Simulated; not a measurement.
# Hf, r2SCAN: a self-consistent calculation at fixed positions

Program: an electronic-structure code (development build), plane waves with its own PAW datasets. The cell matches entry 1534929 of the Crystallography Open Database, at 1.011 times its volume per atom.

## Input

Lengths are in Å, energies in eV and positions fractional. Keys for the starting density, mixing and convergence are left out.

```yaml
crystal:
  lattice:
    - [0.0, 2.228376, 2.228376]
    - [2.228376, 0.0, 2.228376]
    - [2.228376, 2.228376, 0.0]
  atoms:
    - { symbol: Hf, position: [0.0, 0.0, 0.0] }
kpoints:
  mp_grid: { grid: [7, 7, 7], shift: [0.0, 0.0, 0.0] }
magnetization:
  spin_polarized: false
scf:
  occupations: { method: methfessel_paxton, width: 0.0128 }
  lower_state_search: "off"
hamiltonian:
  pseudopotentials: { kind: paw }
  xc: r2scan
basis:
  ecutwfc: 500
```

## Result

- Free energy: -15732.9586 eV per cell, -15732.9586 eV per atom (its zero depends on the PAW datasets)
- Energy extrapolated to zero smearing: -15732.9585 eV per cell
- Valence electrons: 26
- k-points at the start of the run: 20
- Spin: not polarised

Electrons near each atom are the smooth valence density's integral over a sphere (radii in Å: Hf 1.40). The spheres may overlap, only waves up to 11 Å⁻¹ are summed, and the values aren't ionic charges.

| Atom | Electrons |
|---|---|
| Hf 1 | 24.01 |

Long-wave Fourier components of the smooth valence density, as its integral over the cell times exp(-iG·r), in electrons:

| h k l | d, Å | Re | Im |
|---|---|---|---|
| 0 0 1 | 2.573 | 15.5 | 0.00 |
| 0 1 0 | 2.573 | 15.5 | 0.00 |
| 1 0 0 | 2.573 | 15.5 | 0.00 |
| 1 1 1 | 2.573 | 15.5 | 0.00 |
| 0 1 1 | 2.228 | 13.6 | 0.00 |
| 1 0 1 | 2.228 | 13.6 | 0.00 |
| 1 1 0 | 2.228 | 13.6 | 0.00 |
| 0 1 -1 | 1.576 | 8.67 | 0.00 |
| 1 0 -1 | 1.576 | 8.67 | 0.00 |
| 1 1 2 | 1.576 | 8.67 | 0.00 |
| 1 2 1 | 1.576 | 8.67 | 0.00 |
| 1 -1 0 | 1.576 | 8.67 | 0.00 |
| 2 1 1 | 1.576 | 8.67 | 0.00 |
| 0 1 2 | 1.344 | 6.13 | 0.00 |

This state isn't known to be the ground state.
